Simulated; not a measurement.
# F6FeSn, PBE +U with spin-orbit coupling: a self-consistent calculation at fixed positions

Program: an electronic-structure code (development build), plane waves with its own PAW datasets. The cell is strained, with displaced atoms. It was generated, and needn't be a real material.

## Input

Lengths are in Å, energies in eV and positions fractional. Keys for the starting density, mixing and convergence are left out.

```yaml
crystal:
  lattice:
    - [5.055825, -0.000313, 0.109582]
    - [-2.528184, 4.500388, -0.057229]
    - [-2.430529, 1.49773, 4.647312]
  atoms:
    - { symbol: F, position: [0.426344, 0.982697, 0.24814] }
    - { symbol: F, position: [0.008906, 0.191382, 0.242352] }
    - { symbol: F, position: [0.808701, 0.576657, 0.250194] }
    - { symbol: F, position: [0.574045, 0.010006, 0.746969] }
    - { symbol: F, position: [0.981342, 0.823398, 0.755525] }
    - { symbol: F, position: [0.18748, 0.41889, 0.750201] }
    - { symbol: Fe, position: [0.506938, 0.50079, 0.494332], spin: 4, spin_axis: [-0.44563, 0.2746, 0.85206] }
    - { symbol: Sn, position: [0.015473, 0.012078, 0.003012] }
kpoints:
  mp_grid: { grid: [4, 4, 4], shift: [0.5, 0.0, 0.5] }
magnetization:
  noncollinear: true
  spin_orbit: true
scf:
  occupations: { method: methfessel_paxton, width: 0.0371 }
hamiltonian:
  pseudopotentials: { kind: paw_fr }
  xc: pbe
  hubbard:
    projectors: all-electron-ortho-atomic
    sites: [{ species: Fe, l: d, u: 2.82, j: 0.44 }]
basis:
  ecutwfc: 420
```

## Result

- Free energy: -15356.4719 eV per cell, -1919.5590 eV per atom (its zero depends on the PAW datasets)
- Energy extrapolated to zero smearing: -15356.4719 eV per cell
- Valence electrons: 72
- k-points at the start of the run: 64
- Spin: spinor wavefunctions
- Total spin moment of the cell: about (-3.8, 1.1, 0.7) μB

Electrons near each atom are the smooth valence density's integral over a sphere (radii in Å: F 0.96, Fe 1.40, Sn 1.40). The spheres may overlap, only waves up to 11 Å⁻¹ are summed, and the values aren't ionic charges. The spin moments are the program's own, under a smooth weight round each atom that overlaps its neighbours', so an atom can show some of a neighbour's spin and they needn't add up to the total.

| Atom | Electrons | Spin moment (x, y, z), μB |
|---|---|---|
| F 1 | 6.71 | -0.04, 0.01, 0.01 |
| F 2 | 6.72 | -0.03, 0.01, 0.01 |
| F 3 | 6.70 | -0.09, 0.03, 0.02 |
| F 4 | 6.68 | -0.04, 0.01, 0.01 |
| F 5 | 6.74 | -0.03, 0.01, 0.01 |
| F 6 | 6.73 | -0.05, 0.02, 0.01 |
| Fe 7 | 14.48 | -3.36, 0.97, 0.65 |
| Sn 8 | 13.04 | -0.01, 0.00, 0.00 |

Eigenvalues of the Hubbard occupation matrices (spin and orbital together):

- Fe 7 3d: 0.02 0.02 0.05 0.08 1.00 1.00 1.00 1.00 1.00 1.00

Long-wave Fourier components of the smooth valence density, as its integral over the cell times exp(-iG·r), in electrons:

| h k l | d, Å | Re | Im |
|---|---|---|---|
| 0 0 1 | 4.700 | -2.29 | -0.64 |
| 0 1 0 | 4.288 | 3.66 | -0.79 |
| 1 0 0 | 4.249 | 2.98 | 0.06 |
| 1 -1 -1 | 4.161 | 3.46 | 0.01 |
| 1 -1 0 | 3.801 | 17.7 | 0.04 |
| 0 1 1 | 3.791 | 17.6 | 0.07 |
| 1 0 -1 | 3.676 | 17.2 | -1.89 |
| 1 0 1 | 2.803 | 22.9 | -0.95 |
| 0 1 -1 | 2.776 | 22.0 | -1.47 |
| 1 -1 -2 | 2.703 | 20.6 | -1.94 |
| 1 -2 -1 | 2.580 | 3.99 | -1.22 |
| 1 1 0 | 2.579 | 4.30 | -2.16 |
| 2 -1 -1 | 2.526 | 4.42 | -2.37 |
| 1 -1 1 | 2.417 | -7.68 | 0.54 |

This state isn't known to be the ground state.
